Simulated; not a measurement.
# C4Ga4Ir2, r2SCAN: a self-consistent calculation at fixed positions

Program: an electronic-structure code (development build), plane waves with its own PAW datasets. The cell is a slab in vacuum. It was generated, and needn't be a real material.

## Input

Lengths are in Å, energies in eV and positions fractional. Keys for the starting density, mixing and convergence are left out.

```yaml
crystal:
  lattice:
    - [4.877868, 0.0, 0.0]
    - [0.145236, 8.235123, 0.0]
    - [0.0, 0.0, 19.68621463]
  atoms:
    - { symbol: C, position: [0.370065, 0.926473, 0.49006197] }
    - { symbol: C, position: [0.874369, 0.178223, 0.51235642] }
    - { symbol: Ga, position: [0.406262, 0.612069, 0.51116943] }
    - { symbol: Ga, position: [0.853567, 0.494238, 0.48504512] }
    - { symbol: Ga, position: [0.889793, 0.887773, 0.43832125] }
    - { symbol: Ga, position: [0.393406, 0.200691, 0.56098513] }
    - { symbol: Ir, position: [0.138929, 0.423349, 0.56822578] }
    - { symbol: Ir, position: [0.144704, 0.657009, 0.43177422] }
    - { symbol: C, position: [0.901538, 0.750966, 0.56223591] }
    - { symbol: C, position: [0.373671, 0.363994, 0.44018248] }
kpoints:
  mp_grid: { grid: [4, 3, 1], shift: [0.0, 0.0, 0.0] }
magnetization:
  spin_polarized: false
scf:
  occupations: { method: fermi_dirac }
  lower_state_search: "off"
hamiltonian:
  pseudopotentials: { kind: paw }
  xc: r2scan
efield:
  axis: 3
  dipole_correction: true
basis:
  ecutwfc: 500
```

## Result

- Free energy: -40035.6686 eV per cell, -4003.5669 eV per atom (its zero depends on the PAW datasets)
- Energy extrapolated to zero smearing: -40035.5461 eV per cell
- Valence electrons: 102
- k-points at the start of the run: 7
- Spin: not polarised

Electrons near each atom are the smooth valence density's integral over a sphere (radii in Å: C 1.06, Ga 1.40, Ir 1.40). The spheres may overlap, only waves up to 11 Å⁻¹ are summed, and the values aren't ionic charges.

| Atom | Electrons |
|---|---|
| C 1 | 3.02 |
| C 2 | 3.03 |
| Ga 3 | 12.94 |
| Ga 4 | 12.64 |
| Ga 5 | 11.91 |
| Ga 6 | 12.02 |
| Ir 7 | 16.14 |
| Ir 8 | 16.38 |
| C 9 | 2.98 |
| C 10 | 3.03 |

Long-wave Fourier components of the smooth valence density, as its integral over the cell times exp(-iG·r), in electrons:

| h k l | d, Å | Re | Im |
|---|---|---|---|
| 0 0 1 | 19.686 | -95.1 | -0.24 |
| 0 0 2 | 9.843 | 76.4 | 0.47 |
| 0 1 0 | 8.235 | -28.6 | 8.80 |
| 0 1 1 | 7.597 | 39.8 | -11.3 |
| 0 1 -1 | 7.597 | 14.1 | -5.41 |
| 0 0 3 | 6.562 | -50.8 | -0.66 |
| 0 1 2 | 6.316 | -45.3 | 12.2 |
| 0 1 -2 | 6.316 | 0.30 | 1.96 |
| 0 1 3 | 5.132 | 44.5 | -11.6 |
| 0 1 -3 | 5.132 | -11.1 | 0.65 |
| 0 0 4 | 4.922 | 24.2 | 0.81 |
| 1 0 0 | 4.877 | 15.0 | -19.0 |
| 1 0 1 | 4.734 | -8.87 | 11.6 |
| 1 0 -1 | 4.734 | -17.7 | 22.2 |

This state isn't known to be the ground state.
